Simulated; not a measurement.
# Cu4Ge2S6, r2SCAN: a self-consistent calculation at fixed positions

Program: an electronic-structure code (development build), plane waves with its own PAW datasets. The cell is a known structure type with other elements put in, then strained and with its atoms displaced. It was generated, and needn't be a real material.

## Input

Lengths are in Å, energies in eV and positions fractional. Keys for the starting density, mixing and convergence are left out.

```yaml
crystal:
  lattice:
    - [6.319969, 0.084164, 0.155487]
    - [3.086252, -5.441134, 0.18778]
    - [1.859228, 0.145831, -6.156526]
  atoms:
    - { symbol: Cu, position: [0.929358, 0.162955, 0.489556] }
    - { symbol: Cu, position: [0.111052, 0.807481, 0.984395] }
    - { symbol: Cu, position: [0.257181, 0.485034, 0.497518] }
    - { symbol: Cu, position: [0.761578, 0.491412, 0.968472] }
    - { symbol: Ge, position: [0.578105, 0.830746, 0.504909] }
    - { symbol: Ge, position: [0.442604, 0.153741, 0.968414] }
    - { symbol: S, position: [0.338694, 0.141327, 0.342094] }
    - { symbol: S, position: [0.450958, 0.843357, 0.856855] }
    - { symbol: S, position: [0.63781, 0.496344, 0.366556] }
    - { symbol: S, position: [0.131392, 0.470295, 0.878304] }
    - { symbol: S, position: [0.973708, 0.839793, 0.36728] }
    - { symbol: S, position: [0.800721, 0.170952, 0.876137] }
kpoints:
  mp_grid: { grid: [4, 4, 3], shift: [0.5, 0.0, 0.5] }
magnetization:
  spin_polarized: false
scf:
  occupations: { method: fermi_dirac }
  lower_state_search: "off"
hamiltonian:
  pseudopotentials: { kind: paw }
  xc: r2scan
basis:
  ecutwfc: 500
```

## Result

- Free energy: -40569.0011 eV per cell, -3380.7501 eV per atom (its zero depends on the PAW datasets)
- Energy extrapolated to zero smearing: -40568.9958 eV per cell
- Valence electrons: 140
- k-points at the start of the run: 24
- Spin: not polarised

Electrons near each atom are the smooth valence density's integral over a sphere (radii in Å: Cu 1.40, Ge 1.40, S 1.32). The spheres may overlap, only waves up to 11 Å⁻¹ are summed, and the values aren't ionic charges.

| Atom | Electrons |
|---|---|
| Cu 1 | 18.88 |
| Cu 2 | 18.85 |
| Cu 3 | 18.75 |
| Cu 4 | 19.06 |
| Ge 5 | 13.37 |
| Ge 6 | 13.49 |
| S 7 | 5.57 |
| S 8 | 5.74 |
| S 9 | 5.52 |
| S 10 | 5.61 |
| S 11 | 5.52 |
| S 12 | 5.68 |

Long-wave Fourier components of the smooth valence density, as the integral over the cell of the density times exp(-iG·r), in electrons:

| h k l | d, Å | Re | Im |
|---|---|---|---|
| 0 0 1 | 6.197 | 0.10 | 5.80 |
| 0 1 0 | 5.479 | -5.79 | -1.43 |
| 1 0 0 | 5.359 | 6.92 | -2.23 |
| 1 1 0 | 5.293 | 8.35 | -1.18 |
| 1 0 1 | 4.681 | -1.12 | 3.64 |
| 1 1 1 | 4.522 | 2.52 | -5.37 |
| 0 1 -1 | 4.189 | -1.47 | 11.5 |
| 0 1 1 | 4.025 | -2.32 | 7.73 |
| 1 1 -1 | 3.662 | -1.17 | -1.95 |
| 1 0 -1 | 3.626 | 0.98 | 6.26 |
| 1 -1 0 | 3.153 | -6.78 | 0.32 |
| 1 2 0 | 3.113 | 0.09 | 0.76 |
| 0 0 2 | 3.098 | 74.2 | 30.5 |
| 2 1 1 | 3.076 | -1.32 | -0.95 |

This state isn't known to be the ground state.
